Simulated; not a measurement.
# Ni5O2H4, a composed functional: a self-consistent calculation at fixed positions

Program: an electronic-structure code (development build), plane waves with its own PAW datasets. The cell is a stack of two films. It was generated, and needn't be a real material.

## Input

Lengths are in Å, energies in eV and positions fractional. Keys for the starting density, mixing and convergence are left out.

```yaml
crystal:
  lattice:
    - [2.92062, -0.012553, -0.032112]
    - [0.019394, -4.480977, 0.071746]
    - [-0.08476, -0.12258, 7.596931]
  atoms:
    - { symbol: Ni, position: [0.962075, 0.818268, 0.212793] }
    - { symbol: O, position: [0.460248, 0.079031, 0.088452] }
    - { symbol: O, position: [0.490625, 0.636966, 0.338441] }
    - { symbol: H, position: [0.417857, 0.292116, 0.060991] }
    - { symbol: H, position: [0.503759, 0.360439, 0.338236] }
    - { symbol: Ni, position: [0.62227, 0.755505, 0.562055] }
    - { symbol: Ni, position: [0.200088, 0.773326, 0.831358] }
    - { symbol: Ni, position: [0.11455, 0.289197, 0.464494] }
    - { symbol: Ni, position: [0.654603, 0.256461, 0.759422] }
    - { symbol: H, position: [0.180693, 0.498639, 0.644042] }
    - { symbol: H, position: [0.626678, 0.550793, 0.929548] }
kpoints:
  mp_grid: { grid: [6, 4, 3], shift: [0.0, 0.0, 0.0] }
magnetization:
  spin_polarized: false
scf:
  occupations: { method: fermi_dirac, width: 0.0683 }
  lower_state_search: "off"
hamiltonian:
  pseudopotentials: { kind: paw }
  xc: { exchange: { rpbe: 0.42, slater: 0.58 }, correlation: lda }
total_charge: 1
basis:
  ecutwfc: 420
```

## Result

- Free energy: -30277.8481 eV per cell, -2752.5316 eV per atom (its zero depends on the PAW datasets)
- Energy extrapolated to zero smearing: -30277.7474 eV per cell
- Valence electrons: 105
- k-points at the start of the run: 38
- Spin: not polarised

Electrons near each atom are the smooth valence density's integral over a sphere (radii in Å: Ni 1.38, O 0.95, H 0.66). The spheres may overlap, only waves up to 11 Å⁻¹ are summed, and the values aren't ionic charges.

| Atom | Electrons |
|---|---|
| Ni 1 | 17.70 |
| O 2 | 5.71 |
| O 3 | 5.72 |
| H 4 | 1.02 |
| H 5 | 0.71 |
| Ni 6 | 17.77 |
| Ni 7 | 17.34 |
| Ni 8 | 17.60 |
| Ni 9 | 17.28 |
| H 10 | 0.65 |
| H 11 | 0.60 |

Long-wave Fourier components of the smooth valence density, as its integral over the cell times exp(-iG·r), in electrons:

| h k l | d, Å | Re | Im |
|---|---|---|---|
| 0 0 1 | 7.593 | -16.7 | 10.3 |
| 0 1 0 | 4.479 | 3.94 | 14.8 |
| 0 1 1 | 3.913 | 18.3 | 1.95 |
| 0 1 -1 | 3.804 | 3.42 | 9.57 |
| 0 0 2 | 3.796 | -11.3 | 3.59 |
| 0 1 2 | 2.943 | 0.54 | -17.9 |
| 1 0 0 | 2.920 | 0.29 | 0.24 |
| 0 1 -2 | 2.851 | -11.0 | -0.52 |
| 1 0 -1 | 2.746 | 4.50 | 10.7 |
| 1 0 1 | 2.705 | -1.19 | -20.3 |
| 0 0 3 | 2.531 | -32.3 | -3.41 |
| 1 1 0 | 2.456 | 4.95 | 4.05 |
| 1 -1 0 | 2.436 | 0.93 | -2.38 |
| 1 -1 -1 | 2.344 | -21.3 | -2.85 |

This state isn't known to be the ground state.
